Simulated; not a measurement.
# Sb8Ti4, PBE: a self-consistent calculation at fixed positions

Program: an electronic-structure code (development build), plane waves with its own PAW datasets. The cell is disordered. It was generated, and needn't be a real material.

## Input

Lengths are in Å, energies in eV and positions fractional. Keys for the starting density, mixing and convergence are left out.

```yaml
crystal:
  lattice:
    - [7.251455, -0.097768, 1.025645]
    - [0.073591, 6.64158, 0.46852]
    - [0.577278, -1.137533, 5.557435]
  atoms:
    - { symbol: Sb, position: [0.560418, 0.490044, 0.409372] }
    - { symbol: Sb, position: [0.669927, 0.164295, 0.579359] }
    - { symbol: Sb, position: [0.190815, 0.379847, 0.826842] }
    - { symbol: Sb, position: [0.754892, 0.780618, 0.622106] }
    - { symbol: Sb, position: [0.32208, 0.192525, 0.345903] }
    - { symbol: Sb, position: [0.415322, 0.869596, 0.535285] }
    - { symbol: Sb, position: [0.063334, 0.906666, 0.310837] }
    - { symbol: Sb, position: [0.088284, 0.778072, 0.820499] }
    - { symbol: Ti, position: [0.034667, 0.481548, 0.346157] }
    - { symbol: Ti, position: [0.831272, 0.10128, 0.061058] }
    - { symbol: Ti, position: [0.795576, 0.510202, 0.942416] }
    - { symbol: Ti, position: [0.411608, 0.705408, 0.005526] }
kpoints:
  mp_grid: { grid: [3, 3, 4], shift: [0.0, 0.5, 0.5] }
magnetization:
  spin_polarized: false
scf:
  occupations: { method: fermi_dirac }
  lower_state_search: "off"
hamiltonian:
  pseudopotentials: { kind: paw }
  xc: pbe
basis:
  ecutwfc: 420
```

## Result

- Free energy: -61866.3117 eV per cell, -5155.5260 eV per atom (its zero depends on the PAW datasets)
- Energy extrapolated to zero smearing: -61866.0941 eV per cell
- Valence electrons: 168
- k-points at the start of the run: 18
- Spin: not polarised

Electrons near each atom are the smooth valence density's integral over a sphere (radii in Å: Sb 1.40, Ti 1.40). The spheres may overlap, only waves up to 11 Å⁻¹ are summed, and the values aren't ionic charges.

| Atom | Electrons |
|---|---|
| Sb 1 | 13.42 |
| Sb 2 | 13.34 |
| Sb 3 | 13.23 |
| Sb 4 | 13.50 |
| Sb 5 | 13.38 |
| Sb 6 | 13.49 |
| Sb 7 | 13.38 |
| Sb 8 | 13.43 |
| Ti 9 | 10.72 |
| Ti 10 | 10.68 |
| Ti 11 | 10.82 |
| Ti 12 | 10.73 |

Long-wave Fourier components of the smooth valence density, as its integral over the cell times exp(-iG·r), in electrons:

| h k l | d, Å | Re | Im |
|---|---|---|---|
| 1 0 0 | 7.106 | 2.42 | -1.72 |
| 0 1 0 | 6.597 | -2.14 | 12.6 |
| 0 0 1 | 5.486 | -20.0 | 2.22 |
| 1 0 1 | 4.963 | 13.6 | -3.09 |
| 1 1 0 | 4.934 | 3.22 | 4.31 |
| 1 -1 0 | 4.741 | -1.02 | -5.37 |
| 0 1 -1 | 4.529 | 1.59 | 6.86 |
| 1 -1 1 | 4.159 | -13.6 | 4.06 |
| 0 1 1 | 3.963 | -25.5 | -1.03 |
| 1 0 -1 | 3.908 | 28.6 | -2.68 |
| 1 1 1 | 3.798 | 3.66 | -14.0 |
| 2 0 0 | 3.553 | -5.42 | -5.74 |
| 1 1 -1 | 3.551 | 21.2 | 7.14 |
| 2 0 1 | 3.379 | -0.14 | -7.68 |

This state isn't known to be the ground state.
